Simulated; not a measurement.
# PdCl2Ag2, r2SCAN with spin-orbit coupling: a self-consistent calculation at fixed positions

Program: an electronic-structure code (development build), plane waves with its own PAW datasets. The cell is a known structure type with other elements put in, then strained and with its atoms displaced. It was generated, and needn't be a real material.

## Input

Lengths are in Å, energies in eV and positions fractional. Keys for the starting density, mixing and convergence are left out.

```yaml
crystal:
  lattice:
    - [-0.020182, 3.493648, 0.0301]
    - [5.286546, -0.030562, 0.057603]
    - [2.570601, 1.682022, -5.471107]
  atoms:
    - { symbol: Pd, position: [0.00972, 0.014093, 0.988296], spin: 1, spin_axis: [0.40969, 0.26807, -0.87195] }
    - { symbol: Cl, position: [0.364852, 0.855227, 0.28168] }
    - { symbol: Cl, position: [0.633176, 0.151236, 0.717997] }
    - { symbol: Ag, position: [0.349609, 0.339078, 0.298884] }
    - { symbol: Ag, position: [0.631847, 0.646343, 0.723021] }
kpoints:
  mp_grid: { grid: [5, 4, 3], shift: [0.0, 0.5, 0.0] }
magnetization:
  noncollinear: true
  spin_orbit: true
scf:
  occupations: { method: fermi_dirac }
hamiltonian:
  pseudopotentials: { kind: paw_fr }
  xc: r2scan
basis:
  ecutwfc: 500
```

## Result

- Free energy: -24337.1201 eV per cell, -4867.4240 eV per atom (its zero depends on the PAW datasets)
- Energy extrapolated to zero smearing: -24337.0782 eV per cell
- Valence electrons: 70
- k-points at the start of the run: 60
- Spin: spinor wavefunctions
- Total spin moment of the cell: about (0.1, 0.1, -0.3) μB

Electrons near each atom are the smooth valence density's integral over a sphere (radii in Å: Pd 1.40, Cl 1.28, Ag 1.40). The spheres may overlap, only waves up to 11 Å⁻¹ are summed, and the values aren't ionic charges. The spin moments are the program's own, under a smooth weight round each atom that overlaps its neighbours', so an atom can show some of a neighbour's spin and they needn't add up to the total.

| Atom | Electrons | Spin moment (x, y, z), μB |
|---|---|---|
| Pd 1 | 17.51 | 0.08, 0.05, -0.16 |
| Cl 2 | 6.35 | 0.02, 0.01, -0.04 |
| Cl 3 | 6.43 | 0.02, 0.01, -0.04 |
| Ag 4 | 17.87 | 0.00, 0.00, 0.00 |
| Ag 5 | 17.86 | 0.00, 0.00, 0.00 |

Long-wave Fourier components of the smooth valence density, as its integral over the cell times exp(-iG·r), in electrons:

| h k l | d, Å | Re | Im |
|---|---|---|---|
| 0 0 1 | 5.513 | 5.57 | 1.68 |
| 0 1 0 | 4.808 | 3.15 | -2.29 |
| 0 1 1 | 4.725 | 0.85 | 0.12 |
| 1 0 0 | 3.347 | -9.78 | -1.82 |
| 1 0 1 | 3.313 | -8.43 | 0.30 |
| 0 1 -1 | 3.050 | 29.0 | 0.96 |
| 0 1 2 | 2.986 | 27.8 | -1.25 |
| 1 -1 0 | 2.930 | 29.6 | 0.45 |
| 1 1 1 | 2.898 | 29.4 | 0.09 |
| 0 0 2 | 2.757 | -15.7 | 4.50 |
| 0 2 1 | 2.643 | 38.8 | -0.78 |
| 1 1 0 | 2.595 | 5.10 | -2.21 |
| 1 -1 -1 | 2.590 | 7.37 | -0.75 |
| 1 -1 1 | 2.585 | 4.80 | 1.48 |

This state isn't known to be the ground state.
